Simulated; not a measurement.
# TiO2Cd2, r2SCAN0: a self-consistent calculation at fixed positions

Program: an electronic-structure code (development build), plane waves with its own PAW datasets. The cell is a known structure type with other elements put in, at an estimated volume. It was generated, and needn't be a real material.

## Input

Lengths are in Å, energies in eV and positions fractional. Keys for the starting density, mixing and convergence are left out.

```yaml
crystal:
  lattice:
    - [0.0, 3.1244661, 0.0]
    - [2.70589109, -1.56223356, 0.0]
    - [-0.90195662, 1.56223356, -8.60790618]
  atoms:
    - { symbol: Ti, position: [0.0, 0.0, 0.0], spin: 1.0 }
    - { symbol: O, position: [0.3894, 0.6521, 0.8733] }
    - { symbol: O, position: [0.6106, 0.3479, 0.1267] }
    - { symbol: Cd, position: [0.7911, 0.22333, 0.64113] }
    - { symbol: Cd, position: [0.2089, 0.77667, 0.35887] }
kpoints:
  mp_grid: { grid: [4, 4, 1], shift: [0, 0, 0] }
magnetization:
  spin_polarized: true
scf:
  occupations: { method: fermi_dirac }
hamiltonian:
  pseudopotentials: { kind: paw }
  xc: r2scan0
basis:
  ecutwfc: 500
```

## Result

The hybrid ran on the mesh above. Its free energy and density were then corrected to a 7×7×2 mesh, by adding the change that an r2SCAN run showed between the two meshes.

- Free energy: -20178.2604 eV per cell, -4035.6521 eV per atom (its zero depends on the PAW datasets)
- Valence electrons: 64
- k-points at the start of the run: 10
- Spin: collinear
- Total spin moment of the cell: about 0.8 μB

Electrons near each atom are the smooth valence density's integral over a sphere (radii in Å: Ti 1.40, O 0.95, Cd 1.40). The spheres may overlap, only waves up to 11 Å⁻¹ are summed, and the values aren't ionic charges. The spin moments are the program's own, from other spheres that don't overlap.

| Atom | Electrons | Spin moment, μB |
|---|---|---|
| Ti 1 | 11.12 | 0.61 |
| O 2 | 5.73 | -0.02 |
| O 3 | 5.73 | -0.02 |
| Cd 4 | 18.68 | -0.01 |
| Cd 5 | 18.68 | -0.01 |

Long-wave Fourier components of the smooth valence density, as its integral over the cell times exp(-iG·r), in electrons:

| h k l | d, Å | Re | Im |
|---|---|---|---|
| 0 0 1 | 8.608 | -4.69 | 0.00 |
| 0 0 2 | 4.304 | 2.33 | 0.00 |
| 0 0 3 | 2.869 | 23.6 | 0.00 |
| 0 1 0 | 2.691 | 5.86 | 0.00 |
| 1 0 0 | 2.691 | 6.50 | 0.00 |
| 1 -1 1 | 2.691 | 6.51 | 0.00 |
| 0 1 -1 | 2.648 | -13.4 | 0.00 |
| 1 0 1 | 2.648 | -16.5 | 0.00 |
| 1 -1 0 | 2.648 | -16.5 | 0.00 |
| 0 1 1 | 2.496 | 13.6 | 0.00 |
| 1 0 -1 | 2.495 | 12.0 | 0.00 |
| 1 -1 2 | 2.495 | 12.0 | 0.00 |
| 0 1 -2 | 2.397 | 33.1 | 0.00 |
| 1 0 2 | 2.397 | 31.1 | 0.00 |

This state isn't known to be the ground state. A hybrid can settle in a wrong state on a partly filled d or f shell, so these values are doubtful.
